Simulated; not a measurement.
# Sc4As3, PBE: a self-consistent calculation at fixed positions

Program: an electronic-structure code (development build), plane waves with its own PAW datasets. The cell is a crystal's, with a point defect. It was generated, and needn't be a real material.

## Input

Lengths are in Å, energies in eV and positions fractional. Keys for the starting density, mixing and convergence are left out.

```yaml
crystal:
  lattice:
    - [-5.452998, -0.01427, -4.0e-05]
    - [4.0e-05, 0.004826, 5.462286]
    - [-2.712209, 5.460892, 2.735949]
  atoms:
    - { symbol: Sc, position: [0.020216, 0.011209, 0.983927] }
    - { symbol: Sc, position: [0.483463, 0.492171, 0.994574] }
    - { symbol: Sc, position: [0.260617, 0.721352, 0.478617] }
    - { symbol: Sc, position: [0.753891, 0.265961, 0.500279] }
    - { symbol: As, position: [0.247918, 0.246413, 0.497478] }
    - { symbol: As, position: [0.754869, 0.797739, 0.4613] }
    - { symbol: As, position: [0.495006, 0.000251, 0.011766] }
kpoints:
  mp_grid: { grid: [4, 4, 4], shift: [0.5, 0.5, 0.0] }
magnetization:
  spin_polarized: false
scf:
  occupations: { method: fermi_dirac }
  lower_state_search: "off"
hamiltonian:
  pseudopotentials: { kind: paw }
  xc: pbe
basis:
  ecutwfc: 420
```

## Result

- Free energy: -23118.9930 eV per cell, -3302.7133 eV per atom (its zero depends on the PAW datasets)
- Energy extrapolated to zero smearing: -23118.9304 eV per cell
- Valence electrons: 89
- k-points at the start of the run: 32
- Spin: not polarised

Electrons near each atom are the smooth valence density's integral over a sphere (radii in Å: Sc 1.40, As 1.40). The spheres may overlap, only waves up to 11 Å⁻¹ are summed, and the values aren't ionic charges.

| Atom | Electrons |
|---|---|
| Sc 1 | 9.49 |
| Sc 2 | 9.39 |
| Sc 3 | 9.59 |
| Sc 4 | 9.49 |
| As 5 | 14.33 |
| As 6 | 14.28 |
| As 7 | 14.33 |

Long-wave Fourier components of the smooth valence density, as its integral over the cell times exp(-iG·r), in electrons:

| h k l | d, Å | Re | Im |
|---|---|---|---|
| 0 0 1 | 5.466 | -12.8 | -4.34 |
| 1 0 0 | 4.890 | -12.5 | -2.39 |
| 0 1 1 | 4.890 | 15.1 | -1.05 |
| 0 1 0 | 4.883 | 14.4 | -1.70 |
| 1 0 1 | 4.869 | -11.1 | -0.59 |
| 1 -1 0 | 3.859 | 11.4 | 3.90 |
| 1 1 1 | 3.859 | 11.6 | -0.15 |
| 1 -1 -1 | 3.160 | -5.78 | -4.00 |
| 1 1 0 | 3.156 | -4.99 | 2.37 |
| 1 1 2 | 3.149 | -5.74 | 1.98 |
| 1 -1 1 | 3.145 | -4.00 | -4.19 |
| 1 0 -1 | 3.037 | -11.8 | -2.71 |
| 0 1 2 | 3.034 | 5.18 | -2.22 |
| 0 1 -1 | 3.029 | 5.55 | 0.97 |

This state isn't known to be the ground state.
